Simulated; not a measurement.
# Cs4S2, a composed functional: a self-consistent calculation at fixed positions

Program: an electronic-structure code (development build), plane waves with its own PAW datasets. The cell is a slab in vacuum. It was generated, and needn't be a real material.

## Input

Lengths are in Å, energies in eV and positions fractional. Keys for the starting density, mixing and convergence are left out.

```yaml
crystal:
  lattice:
    - [6.431262, 0.0, 0.0]
    - [3.215815, 5.587632, 0.0]
    - [0.0, 0.0, 23.72782986]
  atoms:
    - { symbol: Cs, position: [0.999258, 0.999852, 0.35822914] }
    - { symbol: Cs, position: [0.996537, 0.009787, 0.54783837] }
    - { symbol: S, position: [0.330475, 0.33857, 0.45676487] }
    - { symbol: S, position: [0.670255, 0.664334, 0.64177086] }
    - { symbol: Cs, position: [0.660558, 0.656939, 0.45238075] }
    - { symbol: Cs, position: [0.319013, 0.330377, 0.6404092] }
kpoints:
  mp_grid: { grid: [3, 3, 1], shift: [0.0, 0.0, 0.0] }
magnetization:
  spin_polarized: false
scf:
  occupations: { method: fermi_dirac }
  lower_state_search: "off"
hamiltonian:
  pseudopotentials: { kind: paw }
  xc: { exchange: r2scan, correlation: pbe }
efield:
  axis: 3
  dipole_correction: true
basis:
  ecutwfc: 500
```

## Result

- Free energy: -24557.8696 eV per cell, -4092.9783 eV per atom (its zero depends on the PAW datasets)
- Energy extrapolated to zero smearing: -24557.7910 eV per cell
- Valence electrons: 48
- k-points at the start of the run: 5
- Spin: not polarised

Electrons near each atom are the smooth valence density's integral over a sphere (radii in Å: Cs 1.40, S 1.32). The spheres may overlap, only waves up to 11 Å⁻¹ are summed, and the values aren't ionic charges.

| Atom | Electrons |
|---|---|
| Cs 1 | 6.67 |
| Cs 2 | 6.67 |
| S 3 | 5.12 |
| S 4 | 5.09 |
| Cs 5 | 6.68 |
| Cs 6 | 6.68 |

Long-wave Fourier components of the smooth valence density, as its integral over the cell times exp(-iG·r), in electrons:

| h k l | d, Å | Re | Im |
|---|---|---|---|
| 0 0 1 | 23.728 | -37.4 | 3.14 |
| 0 0 2 | 11.864 | 14.1 | -2.89 |
| 0 0 3 | 7.909 | 4.97 | -1.45 |
| 0 0 4 | 5.932 | -9.63 | 6.78 |
| 0 1 0 | 5.588 | 0.36 | -0.62 |
| 1 1 0 | 5.574 | 0.82 | -0.75 |
| 1 0 0 | 5.574 | 1.28 | -0.24 |
| 0 1 1 | 5.439 | 0.89 | -5.10 |
| 0 1 -1 | 5.439 | -1.21 | 5.82 |
| 1 1 1 | 5.426 | -1.40 | -5.43 |
| 1 1 -1 | 5.426 | -0.18 | 7.04 |
| 1 0 1 | 5.426 | 0.12 | -5.13 |
| 1 0 -1 | 5.426 | -1.82 | 5.11 |
| 0 1 2 | 5.055 | -1.81 | 4.63 |

This state isn't known to be the ground state.
